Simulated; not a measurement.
# MnN, PBE +U: a self-consistent calculation at fixed positions

Program: an electronic-structure code (development build), plane waves with its own PAW datasets. The cell is a known structure type with other elements put in, at an estimated volume. It was generated, and needn't be a real material.

## Input

Lengths are in Å, energies in eV and positions fractional. Keys for the starting density, mixing and convergence are left out.

```yaml
crystal:
  lattice:
    - [0.0, 2.1457213, 2.1457213]
    - [2.1457213, 0.0, 2.1457213]
    - [2.1457213, 2.1457213, 0.0]
  atoms:
    - { symbol: Mn, position: [0.0, 0.0, 0.0], spin: 4.0 }
    - { symbol: "N", position: [0.5, 0.5, 0.5] }
kpoints:
  mp_grid: { grid: [7, 7, 7], shift: [0.0, 0.0, 0.0] }
magnetization:
  spin_polarized: true
scf:
  occupations: { method: fermi_dirac, width: 0.0366 }
hamiltonian:
  pseudopotentials: { kind: paw }
  xc: pbe
  hubbard:
    projectors: all-electron-ortho-atomic
    sites: [{ species: Mn, l: d, u_eff: 5.72 }]
basis:
  ecutwfc: 420
```

## Result

- Free energy: -4280.6885 eV per cell, -2140.3443 eV per atom (its zero depends on the PAW datasets)
- Energy extrapolated to zero smearing: -4280.6869 eV per cell
- Valence electrons: 20
- k-points at the start of the run: 20
- Spin: collinear
- Total spin moment of the cell: about 4.0 μB

Electrons near each atom are the smooth valence density's integral over a sphere (radii in Å: Mn 1.40, N 1.02). The spheres may overlap, only waves up to 11 Å⁻¹ are summed, and the values aren't ionic charges. The spin moments are the program's own, from other spheres that don't overlap.

| Atom | Electrons | Spin moment, μB |
|---|---|---|
| Mn 1 | 14.61 | 3.89 |
| N 2 | 4.90 | -0.35 |

Eigenvalues of the Hubbard occupation matrices (spin up; spin down):

- Mn 1 3d: 0.89 0.89 0.99 0.99 0.99; 0.04 0.04 0.04 0.15 0.15

Long-wave Fourier components of the smooth valence density, as its integral over the cell times exp(-iG·r), in electrons:

| h k l | d, Å | Re | Im |
|---|---|---|---|
| 0 0 1 | 2.478 | 6.21 | 0.00 |
| 0 1 0 | 2.478 | 6.21 | 0.00 |
| 1 0 0 | 2.478 | 6.21 | 0.00 |
| 1 1 1 | 2.478 | 6.21 | 0.00 |
| 0 1 1 | 2.146 | 10.4 | 0.00 |
| 1 0 1 | 2.146 | 10.4 | 0.00 |
| 1 1 0 | 2.146 | 10.4 | 0.00 |
| 0 1 -1 | 1.517 | 6.39 | 0.00 |
| 1 0 -1 | 1.517 | 6.39 | 0.00 |
| 1 1 2 | 1.517 | 6.39 | 0.00 |
| 1 2 1 | 1.517 | 6.39 | 0.00 |
| 1 -1 0 | 1.517 | 6.39 | 0.00 |
| 2 1 1 | 1.517 | 6.39 | 0.00 |
| 0 1 2 | 1.294 | 3.44 | 0.00 |

This state isn't known to be the ground state.
